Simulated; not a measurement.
# B3N6LiSr4, r2SCAN: a self-consistent calculation at fixed positions

Program: an electronic-structure code (development build), plane waves with its own PAW datasets. The cell is strained, with displaced atoms. It was generated, and needn't be a real material.

## Input

Lengths are in Å, energies in eV and positions fractional. Keys for the starting density, mixing and convergence are left out.

```yaml
crystal:
  lattice:
    - [-3.78654, 3.693426, 3.802479]
    - [3.600271, -3.71623, 3.639013]
    - [3.908163, 3.837853, -3.825283]
  atoms:
    - { symbol: B, position: [0.99102, 0.514837, 0.508341] }
    - { symbol: B, position: [0.504091, 0.004137, 0.504412] }
    - { symbol: B, position: [0.493113, 0.499992, 0.009475] }
    - { symbol: "N", position: [0.007739, 0.322552, 0.322546] }
    - { symbol: "N", position: [0.335524, 0.017019, 0.32435] }
    - { symbol: "N", position: [0.997281, 0.678745, 0.662903] }
    - { symbol: "N", position: [0.693314, 0.001213, 0.677774] }
    - { symbol: "N", position: [0.341123, 0.320107, 0.003807] }
    - { symbol: "N", position: [0.67725, 0.697829, 0.000938] }
    - { symbol: Li, position: [0.019153, 0.018069, 0.007407] }
    - { symbol: Sr, position: [0.483561, 0.477149, 0.483773] }
    - { symbol: Sr, position: [0.496826, 0.999641, 0.999366] }
    - { symbol: Sr, position: [0.998036, 0.992721, 0.497455] }
    - { symbol: Sr, position: [0.992654, 0.506422, 0.996146] }
kpoints:
  mp_grid: { grid: [4, 4, 4], shift: [0.0, 0.5, 0.5] }
magnetization:
  spin_polarized: false
scf:
  occupations: { method: fermi_dirac }
  lower_state_search: "off"
hamiltonian:
  pseudopotentials: { kind: paw }
  xc: r2scan
basis:
  ecutwfc: 500
```

## Result

- Free energy: -17219.6875 eV per cell, -1229.9777 eV per atom (its zero depends on the PAW datasets)
- Energy extrapolated to zero smearing: -17219.6875 eV per cell
- Valence electrons: 82
- k-points at the start of the run: 32
- Spin: not polarised

Electrons near each atom are the smooth valence density's integral over a sphere (radii in Å: B 1.15, N 1.02, Li 1.40, Sr 1.40). The spheres may overlap, only waves up to 11 Å⁻¹ are summed, and the values aren't ionic charges.

| Atom | Electrons |
|---|---|
| B 1 | 4.69 |
| B 2 | 4.22 |
| B 3 | 4.56 |
| N 4 | 4.94 |
| N 5 | 5.10 |
| N 6 | 5.35 |
| N 7 | 5.05 |
| N 8 | 5.28 |
| N 9 | 4.97 |
| Li 10 | 2.68 |
| Sr 11 | 8.11 |
| Sr 12 | 8.09 |
| Sr 13 | 8.07 |
| Sr 14 | 8.05 |

Long-wave Fourier components of the smooth valence density, as the integral over the cell of the density times exp(-iG·r), in electrons:

| h k l | d, Å | Re | Im |
|---|---|---|---|
| 1 0 -1 | 5.416 | 0.79 | -0.81 |
| 0 0 1 | 5.400 | 0.95 | -1.09 |
| 0 1 -1 | 5.303 | 2.51 | 0.05 |
| 1 0 0 | 5.277 | 0.96 | -0.13 |
| 1 -1 0 | 5.229 | 2.18 | -1.33 |
| 0 1 0 | 5.153 | 2.04 | -0.84 |
| 1 -1 1 | 3.764 | -5.19 | -0.69 |
| 1 -1 -1 | 3.749 | -4.78 | 1.46 |
| 1 1 -1 | 3.717 | -4.94 | -2.53 |
| 1 0 -2 | 3.149 | -10.7 | 1.07 |
| 0 1 -2 | 3.130 | -10.8 | 1.12 |
| 1 1 -2 | 3.120 | -10.9 | 1.53 |
| 2 0 -1 | 3.075 | -9.43 | 0.74 |
| 2 -1 -1 | 3.075 | -11.2 | 0.48 |

This state isn't known to be the ground state.
